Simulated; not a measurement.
# Tl2Cl8Pd2, PBE: a self-consistent calculation at fixed positions

Program: an electronic-structure code (development build), plane waves with its own PAW datasets. The cell is a known structure type with other elements put in, then strained and with its atoms displaced. It was generated, and needn't be a real material.

## Input

Lengths are in Å, energies in eV and positions fractional. Keys for the starting density, mixing and convergence are left out.

```yaml
crystal:
  lattice:
    - [-0.027896, 6.61854, -0.003935]
    - [6.548766, -0.027896, -0.005634]
    - [3.2667, 3.299697, -7.338895]
  atoms:
    - { symbol: Tl, position: [0.371918, 0.164529, 0.73621] }
    - { symbol: Tl, position: [0.639241, 0.859895, 0.248532] }
    - { symbol: Cl, position: [0.718492, 0.388442, 0.575627] }
    - { symbol: Cl, position: [0.935521, 0.701023, 0.064998] }
    - { symbol: Cl, position: [0.198138, 0.038827, 0.591458] }
    - { symbol: Cl, position: [0.57201, 0.19087, 0.083968] }
    - { symbol: Cl, position: [0.316487, 0.62016, 0.407871] }
    - { symbol: Cl, position: [0.12199, 0.29084, 0.928769] }
    - { symbol: Cl, position: [0.770633, 0.93665, 0.45063] }
    - { symbol: Cl, position: [0.449935, 0.824564, 0.904431] }
    - { symbol: Pd, position: [0.870366, 0.611584, 0.752444] }
    - { symbol: Pd, position: [0.135885, 0.370768, 0.276696] }
kpoints:
  mp_grid: { grid: [3, 3, 3], shift: [0.0, 0.5, 0.5] }
magnetization:
  spin_polarized: false
scf:
  occupations: { method: fermi_dirac }
  lower_state_search: "off"
hamiltonian:
  pseudopotentials: { kind: paw }
  xc: pbe
basis:
  ecutwfc: 420
```

## Result

- Free energy: -45471.3839 eV per cell, -3789.2820 eV per atom (its zero depends on the PAW datasets)
- Energy extrapolated to zero smearing: -45471.1503 eV per cell
- Valence electrons: 118
- k-points at the start of the run: 14
- Spin: not polarised

Electrons near each atom are the smooth valence density's integral over a sphere (radii in Å: Tl 1.40, Cl 1.28, Pd 1.40). The spheres may overlap, only waves up to 11 Å⁻¹ are summed, and the values aren't ionic charges.

| Atom | Electrons |
|---|---|
| Tl 1 | 11.60 |
| Tl 2 | 11.53 |
| Cl 3 | 6.24 |
| Cl 4 | 6.14 |
| Cl 5 | 6.23 |
| Cl 6 | 6.27 |
| Cl 7 | 6.30 |
| Cl 8 | 6.26 |
| Cl 9 | 6.18 |
| Cl 10 | 6.24 |
| Pd 11 | 16.71 |
| Pd 12 | 16.72 |

Long-wave Fourier components of the smooth valence density, as its integral over the cell times exp(-iG·r), in electrons:

| h k l | d, Å | Re | Im |
|---|---|---|---|
| 0 0 1 | 7.334 | -3.38 | 1.74 |
| 1 0 1 | 6.035 | -3.93 | 1.35 |
| 1 0 0 | 6.030 | 4.92 | -0.25 |
| 0 1 1 | 5.984 | 0.00 | 1.14 |
| 0 1 0 | 5.976 | -6.84 | -1.39 |
| 1 -1 0 | 4.675 | 1.53 | 0.13 |
| 1 1 1 | 4.635 | 4.14 | 0.66 |
| 1 -1 -1 | 3.943 | -49.1 | -2.69 |
| 1 -1 1 | 3.942 | 39.6 | -3.12 |
| 1 0 2 | 3.935 | 4.68 | 3.33 |
| 1 0 -1 | 3.930 | 3.37 | -0.08 |
| 1 1 2 | 3.922 | 43.7 | -3.88 |
| 0 1 2 | 3.921 | 4.93 | -4.16 |
| 1 1 0 | 3.915 | -44.4 | 0.77 |

This state isn't known to be the ground state.
